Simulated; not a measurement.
# Sr2MoVO6, PBE +U: a self-consistent calculation at fixed positions

Program: an electronic-structure code (development build), plane waves with its own PAW datasets. The cell is a known structure type with other elements put in, at an estimated volume. It was generated, and needn't be a real material.

## Input

Lengths are in Å, energies in eV and positions fractional. Keys for the starting density, mixing and convergence are left out.

```yaml
crystal:
  lattice:
    - [0.00036583, 5.50113224, 0.0]
    - [5.50166607, 0.0, 0.0]
    - [2.74912319, 2.74993338, -3.91334926]
  atoms:
    - { symbol: Sr, position: [0.2477, 0.7505, 0.5028] }
    - { symbol: Sr, position: [0.7523, 0.2495, 0.4972] }
    - { symbol: Mo, position: [0.0, 0.0, 0.0], spin: 2.0 }
    - { symbol: V, position: [0.5, 0.5, 0.0], spin: -2.0 }
    - { symbol: O, position: [0.25133, 0.23293, 0.51034] }
    - { symbol: O, position: [0.74867, 0.76707, 0.48966] }
    - { symbol: O, position: [0.20984, 0.26875, 0.009] }
    - { symbol: O, position: [0.79016, 0.73125, 0.991] }
    - { symbol: O, position: [0.27428, 0.78411, 0.98446] }
    - { symbol: O, position: [0.72572, 0.21589, 0.01554] }
kpoints:
  mp_grid: { grid: [4, 4, 5], shift: [0.0, 0.0, 0.0] }
magnetization:
  spin_polarized: true
scf:
  occupations: { method: tetrahedron }
hamiltonian:
  pseudopotentials: { kind: paw }
  xc: pbe
  hubbard:
    projectors: all-electron-ortho-atomic
    sites: [{ species: V, l: d, u_eff: 6.12 }]
    double_counting: amf
basis:
  ecutwfc: 420
```

## Result

- Free energy: -18374.0964 eV per cell, -1837.4096 eV per atom (its zero depends on the PAW datasets)
- Valence electrons: 83
- k-points at the start of the run: 42
- Spin: collinear
- Total spin moment of the cell: about -1.0 μB

Electrons near each atom are the smooth valence density's integral over a sphere (radii in Å: Sr 1.40, Mo 1.40, V 1.40, O 0.95). The spheres may overlap, only waves up to 11 Å⁻¹ are summed, and the values aren't ionic charges. The spin moments are the program's own, from other spheres that don't overlap.

| Atom | Electrons | Spin moment, μB |
|---|---|---|
| Sr 1 | 8.08 | 0.00 |
| Sr 2 | 8.08 | 0.00 |
| Mo 3 | 13.91 | -0.07 |
| V 4 | 13.02 | -0.57 |
| O 5 | 5.78 | -0.01 |
| O 6 | 5.78 | -0.01 |
| O 7 | 5.78 | -0.01 |
| O 8 | 5.78 | -0.01 |
| O 9 | 5.78 | -0.01 |
| O 10 | 5.78 | -0.01 |

Eigenvalues of the Hubbard occupation matrices (spin up; spin down):

- V 4 3d: 0.07 0.07 0.18 0.19 0.91; 0.06 0.16 0.17 0.88 0.92

Long-wave Fourier components of the smooth valence density, as its integral over the cell times exp(-iG·r), in electrons:

| h k l | d, Å | Re | Im |
|---|---|---|---|
| 0 1 0 | 4.502 | 2.06 | 0.00 |
| 1 0 0 | 4.501 | 0.99 | 0.00 |
| 1 0 1 | 4.500 | 2.17 | 0.00 |
| 0 1 1 | 4.500 | -1.52 | 0.00 |
| 0 0 1 | 3.913 | 17.3 | 0.00 |
| 1 1 1 | 3.890 | 16.9 | 0.00 |
| 1 -1 0 | 3.890 | 16.5 | 0.00 |
| 1 1 0 | 2.760 | 14.1 | 0.00 |
| 1 -1 1 | 2.759 | 14.4 | 0.00 |
| 1 -1 -1 | 2.759 | 13.8 | 0.00 |
| 1 1 2 | 2.758 | 14.4 | 0.00 |
| 0 2 1 | 2.751 | 15.2 | 0.00 |
| 2 0 1 | 2.751 | 15.5 | 0.00 |
| 0 1 -1 | 2.358 | -0.64 | 0.00 |

A later search on this cell and these settings reached a state 1.9 meV per atom lower, so the state above isn't the ground state.
